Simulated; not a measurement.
# Zn11ScBi, r2SCAN: a self-consistent calculation at fixed positions

Program: an electronic-structure code (development build), plane waves with its own PAW datasets. The cell is a crystal's, with a point defect. It was generated, and needn't be a real material.

## Input

Lengths are in Å, energies in eV and positions fractional. Keys for the starting density, mixing and convergence are left out.

```yaml
crystal:
  lattice:
    - [0.007783, -0.01441, 5.452239]
    - [4.700414, -4.699301, 2.745148]
    - [4.685267, 4.691937, -2.731801]
  atoms:
    - { symbol: Zn, position: [0.487055, 0.995641, 0.487374] }
    - { symbol: Zn, position: [0.496201, 0.515757, 0.003998] }
    - { symbol: Zn, position: [0.992842, 0.000795, 0.491272] }
    - { symbol: Zn, position: [0.014509, 0.486108, 0.004382] }
    - { symbol: Sc, position: [0.00123, 0.984808, 0.996015] }
    - { symbol: Zn, position: [0.985424, 0.378009, 0.36612] }
    - { symbol: Zn, position: [0.347217, 0.66428, 0.358511] }
    - { symbol: Zn, position: [0.032344, 0.632409, 0.643623] }
    - { symbol: Zn, position: [0.625831, 0.347272, 0.629727] }
    - { symbol: Zn, position: [0.496383, 0.779061, 0.786393] }
    - { symbol: Zn, position: [0.278028, 0.23112, 0.78459] }
    - { symbol: Zn, position: [0.479193, 0.221829, 0.225907] }
    - { symbol: Bi, position: [0.720347, 0.766429, 0.223297] }
kpoints:
  mp_grid: { grid: [4, 3, 3], shift: [0.0, 0.5, 0.0] }
magnetization:
  spin_polarized: false
scf:
  occupations: { method: methfessel_paxton, width: 0.0116 }
  lower_state_search: "off"
hamiltonian:
  pseudopotentials: { kind: paw }
  xc: r2scan
basis:
  ecutwfc: 500
```

## Result

- Free energy: -51131.9448 eV per cell, -3933.2265 eV per atom (its zero depends on the PAW datasets)
- Energy extrapolated to zero smearing: -51131.9447 eV per cell
- Valence electrons: 158
- k-points at the start of the run: 19
- Spin: not polarised

Electrons near each atom are the smooth valence density's integral over a sphere (radii in Å: Zn 1.40, Sc 1.40, Bi 1.40). The spheres may overlap, only waves up to 11 Å⁻¹ are summed, and the values aren't ionic charges.

| Atom | Electrons |
|---|---|
| Zn 1 | 11.26 |
| Zn 2 | 11.30 |
| Zn 3 | 11.20 |
| Zn 4 | 11.28 |
| Sc 5 | 9.16 |
| Zn 6 | 11.16 |
| Zn 7 | 11.18 |
| Zn 8 | 11.14 |
| Zn 9 | 11.01 |
| Zn 10 | 11.15 |
| Zn 11 | 11.10 |
| Zn 12 | 11.19 |
| Bi 13 | 13.06 |

Long-wave Fourier components of the smooth valence density, as its integral over the cell times exp(-iG·r), in electrons:

| h k l | d, Å | Re | Im |
|---|---|---|---|
| 0 1 0 | 6.639 | -11.2 | 4.07 |
| 0 0 1 | 6.628 | -10.4 | -3.98 |
| 1 1 -1 | 4.724 | -5.71 | -4.47 |
| 1 1 0 | 4.720 | -9.41 | 0.65 |
| 1 0 -1 | 4.709 | -10.7 | -0.90 |
| 1 0 0 | 4.702 | -8.73 | -4.44 |
| 0 1 1 | 4.693 | -11.8 | 0.73 |
| 0 1 -1 | 4.688 | -17.5 | 2.03 |
| 1 2 -1 | 3.335 | 1.60 | 5.66 |
| 1 2 0 | 3.335 | 11.4 | 4.22 |
| 1 1 -2 | 3.329 | 3.99 | 0.54 |
| 1 1 1 | 3.325 | 0.59 | 0.83 |
| 1 0 -2 | 3.324 | 7.34 | 1.17 |
| 0 2 0 | 3.319 | 0.24 | 1.84 |

This state isn't known to be the ground state.
